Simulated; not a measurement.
# Te2F2, PBE: a self-consistent calculation at fixed positions

Program: an electronic-structure code (development build), plane waves with its own PAW datasets. The cell is a known structure type with other elements put in, then strained and with its atoms displaced. It was generated, and needn't be a real material.

## Input

Lengths are in Å, energies in eV and positions fractional. Keys for the starting density, mixing and convergence are left out.

```yaml
crystal:
  lattice:
    - [0.001286, 3.877568, -0.000768]
    - [3.877225, 0.001286, 0.000602]
    - [1.93836, 1.94057, -5.774743]
  atoms:
    - { symbol: Te, position: [0.149881, 0.099058, 0.787014] }
    - { symbol: Te, position: [0.9175, 0.892722, 0.237389] }
    - { symbol: F, position: [0.316065, 0.330877, 0.350665] }
    - { symbol: F, position: [0.699938, 0.653378, 0.64454] }
kpoints:
  mp_grid: { grid: [5, 5, 3], shift: [0.5, 0.5, 0.0] }
magnetization:
  spin_polarized: false
scf:
  occupations: { method: fermi_dirac }
  lower_state_search: "off"
hamiltonian:
  pseudopotentials: { kind: paw }
  xc: pbe
basis:
  ecutwfc: 420
```

## Result

- Free energy: -15573.5883 eV per cell, -3893.3971 eV per atom (its zero depends on the PAW datasets)
- Energy extrapolated to zero smearing: -15573.5416 eV per cell
- Valence electrons: 46
- k-points at the start of the run: 38
- Spin: not polarised

Electrons near each atom are the smooth valence density's integral over a sphere (radii in Å: Te 1.40, F 0.96). The spheres may overlap, only waves up to 11 Å⁻¹ are summed, and the values aren't ionic charges.

| Atom | Electrons |
|---|---|
| Te 1 | 13.86 |
| Te 2 | 13.84 |
| F 3 | 6.60 |
| F 4 | 6.62 |

Long-wave Fourier components of the smooth valence density, as its integral over the cell times exp(-iG·r), in electrons:

| h k l | d, Å | Re | Im |
|---|---|---|---|
| 0 0 1 | 5.775 | -3.69 | -0.42 |
| 1 0 1 | 3.676 | 9.77 | -4.52 |
| 0 1 0 | 3.676 | 10.9 | 0.12 |
| 1 0 0 | 3.675 | 11.5 | -3.18 |
| 0 1 1 | 3.675 | 11.3 | -1.05 |
| 0 0 2 | 2.887 | -19.6 | 2.48 |
| 1 1 1 | 2.743 | 27.1 | -4.32 |
| 1 -1 0 | 2.741 | 26.9 | -5.05 |
| 1 0 2 | 2.732 | 2.36 | 2.84 |
| 0 1 -1 | 2.732 | 2.37 | -0.46 |
| 1 0 -1 | 2.731 | 0.84 | 0.56 |
| 0 1 2 | 2.731 | 0.32 | 2.02 |
| 1 1 2 | 2.478 | -4.04 | -0.81 |
| 1 1 0 | 2.477 | -2.86 | -0.58 |

This state isn't known to be the ground state.
